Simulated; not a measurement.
# Nb4Pt4Si4, PBE: a self-consistent calculation at fixed positions

Program: an electronic-structure code (development build), plane waves with its own PAW datasets. The cell is strained, with displaced atoms. It was generated, and needn't be a real material.

## Input

Lengths are in Å, energies in eV and positions fractional. Keys for the starting density, mixing and convergence are left out.

```yaml
crystal:
  lattice:
    - [6.429921, -0.154812, 0.02803]
    - [-0.092173, 3.86662, -0.117297]
    - [0.032162, -0.226051, 7.239503]
  atoms:
    - { symbol: Nb, position: [0.029188, 0.268354, 0.158094] }
    - { symbol: Nb, position: [0.49699, 0.758434, 0.659542] }
    - { symbol: Nb, position: [0.50346, 0.271454, 0.339252] }
    - { symbol: Nb, position: [0.976156, 0.758045, 0.812468] }
    - { symbol: Pt, position: [0.158318, 0.208468, 0.562096] }
    - { symbol: Pt, position: [0.337229, 0.698374, 0.060449] }
    - { symbol: Pt, position: [0.674844, 0.279572, 0.949506] }
    - { symbol: Pt, position: [0.825681, 0.714383, 0.412986] }
    - { symbol: Si, position: [0.801449, 0.246662, 0.632535] }
    - { symbol: Si, position: [0.741207, 0.741753, 0.129318] }
    - { symbol: Si, position: [0.278917, 0.267874, 0.878853] }
    - { symbol: Si, position: [0.231, 0.761013, 0.376956] }
kpoints:
  mp_grid: { grid: [3, 5, 3], shift: [0.0, 0.0, 0.0] }
magnetization:
  spin_polarized: false
scf:
  occupations: { method: fermi_dirac }
  lower_state_search: "off"
hamiltonian:
  pseudopotentials: { kind: paw }
  xc: pbe
basis:
  ecutwfc: 420
```

## Result

- Free energy: -70850.9573 eV per cell, -5904.2464 eV per atom (its zero depends on the PAW datasets)
- Energy extrapolated to zero smearing: -70850.8554 eV per cell
- Valence electrons: 140
- k-points at the start of the run: 23
- Spin: not polarised

Electrons near each atom are the smooth valence density's integral over a sphere (radii in Å: Nb 1.40, Pt 1.40, Si 1.40). The spheres may overlap, only waves up to 11 Å⁻¹ are summed, and the values aren't ionic charges.

| Atom | Electrons |
|---|---|
| Nb 1 | 11.46 |
| Nb 2 | 11.35 |
| Nb 3 | 11.43 |
| Nb 4 | 11.43 |
| Pt 5 | 17.52 |
| Pt 6 | 17.51 |
| Pt 7 | 17.43 |
| Pt 8 | 17.51 |
| Si 9 | 4.13 |
| Si 10 | 4.57 |
| Si 11 | 4.40 |
| Si 12 | 4.28 |

Long-wave Fourier components of the smooth valence density, as its integral over the cell times exp(-iG·r), in electrons:

| h k l | d, Å | Re | Im |
|---|---|---|---|
| 0 0 1 | 7.229 | 0.08 | -2.29 |
| 1 0 0 | 6.424 | 0.74 | 0.98 |
| 1 0 1 | 4.818 | -7.69 | 2.10 |
| 1 0 -1 | 4.786 | -8.12 | -0.69 |
| 0 1 0 | 3.858 | -7.58 | -0.21 |
| 0 0 2 | 3.615 | 18.0 | -0.60 |
| 0 1 -1 | 3.494 | -2.92 | -7.11 |
| 1 -1 0 | 3.379 | 5.93 | -1.87 |
| 0 1 1 | 3.320 | -10.2 | 4.18 |
| 1 1 0 | 3.240 | 1.45 | -4.95 |
| 2 0 0 | 3.212 | -0.02 | 0.11 |
| 1 0 2 | 3.159 | -29.1 | -2.13 |
| 1 0 -2 | 3.141 | 22.1 | -1.06 |
| 1 -1 1 | 3.130 | -28.2 | 4.62 |

This state isn't known to be the ground state.
